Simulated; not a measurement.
# Zn2Ce2, PBE: a self-consistent calculation at fixed positions

Program: an electronic-structure code (development build), plane waves with its own PAW datasets. The cell matches entry 1524573 of the Crystallography Open Database, at 1.039 times its volume per atom.

## Input

Lengths are in Å, energies in eV and positions fractional. Keys for the starting density, mixing and convergence are left out.

```yaml
crystal:
  lattice:
    - [3.74395111, 3.74395111, 0.0]
    - [3.74395111, -3.74395111, 0.0]
    - [0.0, 0.0, 3.74395111]
  atoms:
    - { symbol: Zn, position: [0.0, 0.5, 0.5] }
    - { symbol: Zn, position: [0.5, 0.0, 0.5] }
    - { symbol: Ce, position: [0.0, 0.0, 0.0] }
    - { symbol: Ce, position: [0.5, 0.5, 0.0] }
kpoints:
  mp_grid: { grid: [4, 4, 5], shift: [0.0, 0.0, 0.5] }
magnetization:
  spin_polarized: true
scf:
  occupations: { method: fermi_dirac, width: 0.1015 }
hamiltonian:
  pseudopotentials: { kind: paw }
  xc: pbe
basis:
  ecutwfc: 420
```

## Result

- Free energy: -19790.1040 eV per cell, -4947.5260 eV per atom (its zero depends on the PAW datasets)
- Energy extrapolated to zero smearing: -19789.8511 eV per cell
- Valence electrons: 48
- k-points at the start of the run: 18
- Spin: collinear
- Total spin moment of the cell: about 2.2 μB

Electrons near each atom are the smooth valence density's integral over a sphere (radii in Å: Zn 1.40, Ce 1.40). The spheres may overlap, only waves up to 11 Å⁻¹ are summed, and the values aren't ionic charges. The spin moments are the program's own, from other spheres that don't overlap.

| Atom | Electrons | Spin moment, μB |
|---|---|---|
| Zn 1 | 11.18 | 0.03 |
| Zn 2 | 11.18 | 0.03 |
| Ce 3 | 9.34 | 0.90 |
| Ce 4 | 9.34 | 0.90 |

Long-wave Fourier components of the smooth valence density, as its integral over the cell times exp(-iG·r), in electrons:

| h k l | d, Å | Re | Im |
|---|---|---|---|
| 1 1 0 | 3.744 | -6.42 | 0.00 |
| 0 0 1 | 3.744 | -6.41 | 0.00 |
| 1 -1 0 | 3.744 | -6.42 | 0.00 |
| 0 2 0 | 2.647 | 22.8 | 0.00 |
| 1 1 1 | 2.647 | 22.8 | 0.00 |
| 1 1 -1 | 2.647 | 22.8 | 0.00 |
| 1 -1 1 | 2.647 | 22.8 | 0.00 |
| 1 -1 -1 | 2.647 | 22.8 | 0.00 |
| 2 0 0 | 2.647 | 22.8 | 0.00 |
| 2 0 1 | 2.162 | -9.09 | 0.00 |
| 2 0 -1 | 2.162 | -9.09 | 0.00 |
| 0 2 1 | 2.162 | -9.09 | 0.00 |
| 0 2 -1 | 2.162 | -9.09 | 0.00 |
| 2 2 0 | 1.872 | 14.3 | 0.00 |

This state isn't known to be the ground state. An open f shell has many self-consistent states, and a run often ends in a higher one.
